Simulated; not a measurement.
# Ir3Hf, PBE0: a self-consistent calculation at fixed positions

Program: an electronic-structure code (development build), plane waves with its own PAW datasets. The cell is strained, with displaced atoms. It was generated, and needn't be a real material.

## Input

Lengths are in Å, energies in eV and positions fractional. Keys for the starting density, mixing and convergence are left out.

```yaml
crystal:
  lattice:
    - [4.13085, 0.033205, -0.003351]
    - [0.033205, 3.862811, 0.023554]
    - [-0.003351, 0.023554, 3.884207]
  atoms:
    - { symbol: Ir, position: [0.008317, 0.47941, 0.504672] }
    - { symbol: Ir, position: [0.495995, 0.01201, 0.496155] }
    - { symbol: Ir, position: [0.505301, 0.516281, 0.988636] }
    - { symbol: Hf, position: [0.01318, 0.027391, 0.01709] }
kpoints:
  mp_grid: { grid: [3, 3, 3], shift: [0, 0, 0] }
magnetization:
  spin_polarized: false
scf:
  occupations: { method: fermi_dirac, width: 0.0443 }
hamiltonian:
  pseudopotentials: { kind: paw }
  xc: pbe0
basis:
  ecutwfc: 420
```

## Result

The hybrid ran on the mesh above. Its free energy and density were then corrected to a 4×5×5 mesh, by adding the change that a PBE run showed between the two meshes.

- Free energy: -51525.1350 eV per cell, -12881.2837 eV per atom (its zero depends on the PAW datasets)
- Valence electrons: 77
- k-points at the start of the run: 14
- Spin: not polarised

Electrons near each atom are the smooth valence density's integral over a sphere (radii in Å: Ir 1.40, Hf 1.40). The spheres may overlap, only waves up to 11 Å⁻¹ are summed, and the values aren't ionic charges.

| Atom | Electrons |
|---|---|
| Ir 1 | 16.20 |
| Ir 2 | 16.15 |
| Ir 3 | 16.14 |
| Hf 4 | 24.27 |

Long-wave Fourier components of the smooth valence density, as its integral over the cell times exp(-iG·r), in electrons:

| h k l | d, Å | Re | Im |
|---|---|---|---|
| 1 0 0 | 4.130 | 7.86 | -2.27 |
| 0 0 1 | 3.884 | 7.73 | -1.23 |
| 0 1 0 | 3.862 | 7.65 | -4.71 |
| 1 1 0 | 2.845 | 6.72 | -5.80 |
| 1 0 -1 | 2.832 | 7.37 | 1.62 |
| 1 0 1 | 2.827 | 7.03 | -2.29 |
| 1 -1 0 | 2.798 | 7.40 | 2.88 |
| 0 1 1 | 2.756 | 6.59 | -2.87 |
| 0 1 -1 | 2.722 | 7.29 | 2.83 |
| 1 1 1 | 2.304 | 34.5 | -5.27 |
| 1 1 -1 | 2.287 | 34.7 | -3.27 |
| 1 -1 -1 | 2.281 | 34.6 | 2.16 |
| 1 -1 1 | 2.259 | 34.3 | 0.13 |
| 2 0 0 | 2.065 | 30.3 | -2.80 |

This state isn't known to be the ground state.
